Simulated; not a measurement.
# Hg, a composed functional: a self-consistent calculation at fixed positions

Program: an electronic-structure code (development build), plane waves with its own PAW datasets. The system is an isolated atom, molecule or cluster in a periodic box.

## Input

Lengths are in Å, energies in eV and positions fractional. Keys for the starting density, mixing and convergence are left out.

```yaml
crystal:
  lattice:
    - [10.829241, 0.0, 0.0]
    - [0.0, 8.765348, 0.0]
    - [0.0, 0.0, 10.939569]
  atoms:
    - { symbol: Hg, position: [0.746894, 0.458287, 0.257401] }
kpoints:
  mp_grid: { grid: [1, 1, 1], shift: [0.0, 0.0, 0.0] }
magnetization:
  spin_polarized: false
scf:
  occupations: { method: fermi_dirac, width: 0.0279 }
  lower_state_search: "off"
hamiltonian:
  pseudopotentials: { kind: paw }
  xc: { exchange: pbe, correlation: lyp }
basis:
  ecutwfc: 420
```

## Result

- Free energy: -13799.0232 eV per cell, -13799.0232 eV per atom (its zero depends on the PAW datasets)
- Energy extrapolated to zero smearing: -13799.0232 eV per cell
- Valence electrons: 20
- k-points at the start of the run: 1
- Spin: not polarised

Electrons near each atom are the smooth valence density's integral over a sphere (radii in Å: Hg 1.40). The spheres may overlap, only waves up to 11 Å⁻¹ are summed, and the values aren't ionic charges.

| Atom | Electrons |
|---|---|
| Hg 1 | 18.44 |

Long-wave Fourier components of the smooth valence density, as its integral over the cell times exp(-iG·r), in electrons:

| h k l | d, Å | Re | Im |
|---|---|---|---|
| 0 0 1 | 10.940 | -0.89 | -19.2 |
| 1 0 0 | 10.829 | -0.38 | 19.2 |
| 0 1 0 | 8.765 | -18.2 | -4.87 |
| 1 0 1 | 7.696 | 18.4 | -0.50 |
| 1 0 -1 | 7.696 | -18.4 | -1.22 |
| 0 1 1 | 6.840 | -3.87 | 17.7 |
| 0 1 -1 | 6.840 | 5.49 | -17.2 |
| 1 1 0 | 6.813 | 5.02 | -17.4 |
| 1 -1 0 | 6.813 | -4.34 | -17.5 |
| 1 1 1 | 5.783 | -16.9 | -4.05 |
| 1 1 -1 | 5.783 | 16.5 | 5.61 |
| 1 -1 1 | 5.783 | -16.7 | 4.96 |
| 1 -1 -1 | 5.783 | 17.1 | -3.39 |
| 0 0 2 | 5.470 | -17.1 | 1.59 |

This state isn't known to be the ground state.
